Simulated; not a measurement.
# Cl6IMg2Cs3, PBEsol: a self-consistent calculation at fixed positions

Program: an electronic-structure code (development build), plane waves with its own PAW datasets. The cell is a crystal's, with a point defect. It was generated, and needn't be a real material.

## Input

Lengths are in Å, energies in eV and positions fractional. Keys for the starting density, mixing and convergence are left out.

```yaml
crystal:
  lattice:
    - [-0.016605, 5.118627, 0.063657]
    - [4.960039, -0.016605, 0.016636]
    - [2.428398, 2.385249, -12.950724]
  atoms:
    - { symbol: Cl, position: [0.475592, 0.502423, 0.004014] }
    - { symbol: Cl, position: [0.60687, 0.104538, 0.797503] }
    - { symbol: Cl, position: [0.109331, 0.59926, 0.79702] }
    - { symbol: I, position: [0.394011, 0.896422, 0.198914] }
    - { symbol: Cl, position: [0.900097, 0.393424, 0.198879] }
    - { symbol: Mg, position: [0.412775, 0.400034, 0.193683] }
    - { symbol: Mg, position: [0.596665, 0.583427, 0.8057] }
    - { symbol: Cs, position: [0.175756, 0.191978, 0.616409] }
    - { symbol: Cs, position: [0.814554, 0.794194, 0.379524] }
    - { symbol: Cl, position: [0.322485, 0.30698, 0.383174] }
    - { symbol: Cl, position: [0.676957, 0.685083, 0.62045] }
    - { symbol: Cs, position: [0.995291, 0.988482, 0.000176] }
kpoints:
  mp_grid: { grid: [4, 4, 2], shift: [0.5, 0.0, 0.5] }
magnetization:
  spin_polarized: false
scf:
  occupations: { method: fermi_dirac }
  lower_state_search: "off"
hamiltonian:
  pseudopotentials: { kind: paw }
  xc: pbesol
total_charge: 1
basis:
  ecutwfc: 420
```

## Result

- Free energy: -34403.8075 eV per cell, -2866.9840 eV per atom (its zero depends on the PAW datasets)
- Energy extrapolated to zero smearing: -34403.6891 eV per cell
- Valence electrons: 105
- k-points at the start of the run: 16
- Spin: not polarised

Electrons near each atom are the smooth valence density's integral over a sphere (radii in Å: Cl 1.28, I 1.40, Mg 1.40, Cs 1.40). The spheres may overlap, only waves up to 11 Å⁻¹ are summed, and the values aren't ionic charges.

| Atom | Electrons |
|---|---|
| Cl 1 | 6.20 |
| Cl 2 | 6.20 |
| Cl 3 | 6.19 |
| I 4 | 15.22 |
| Cl 5 | 6.20 |
| Mg 6 | 9.30 |
| Mg 7 | 8.99 |
| Cs 8 | 6.69 |
| Cs 9 | 6.70 |
| Cl 10 | 6.19 |
| Cl 11 | 6.18 |
| Cs 12 | 6.68 |

Long-wave Fourier components of the smooth valence density, as its integral over the cell times exp(-iG·r), in electrons:

| h k l | d, Å | Re | Im |
|---|---|---|---|
| 0 0 1 | 12.988 | 10.8 | -9.26 |
| 0 0 2 | 6.494 | -25.5 | -6.20 |
| 1 0 0 | 5.045 | -20.1 | -5.49 |
| 1 0 1 | 4.997 | -19.6 | 4.36 |
| 0 1 0 | 4.878 | -7.74 | 4.49 |
| 0 1 1 | 4.866 | -5.44 | -4.69 |
| 1 0 -1 | 4.455 | 6.54 | -8.35 |
| 1 0 2 | 4.357 | 6.47 | 6.53 |
| 0 0 3 | 4.329 | -13.8 | 3.46 |
| 0 1 -1 | 4.316 | 1.27 | 8.01 |
| 0 1 2 | 4.291 | 2.37 | -7.05 |
| 1 0 -2 | 3.692 | 21.9 | -1.02 |
| 1 0 3 | 3.600 | 21.4 | 0.87 |
| 0 1 -2 | 3.600 | 6.97 | 0.74 |

This state isn't known to be the ground state.
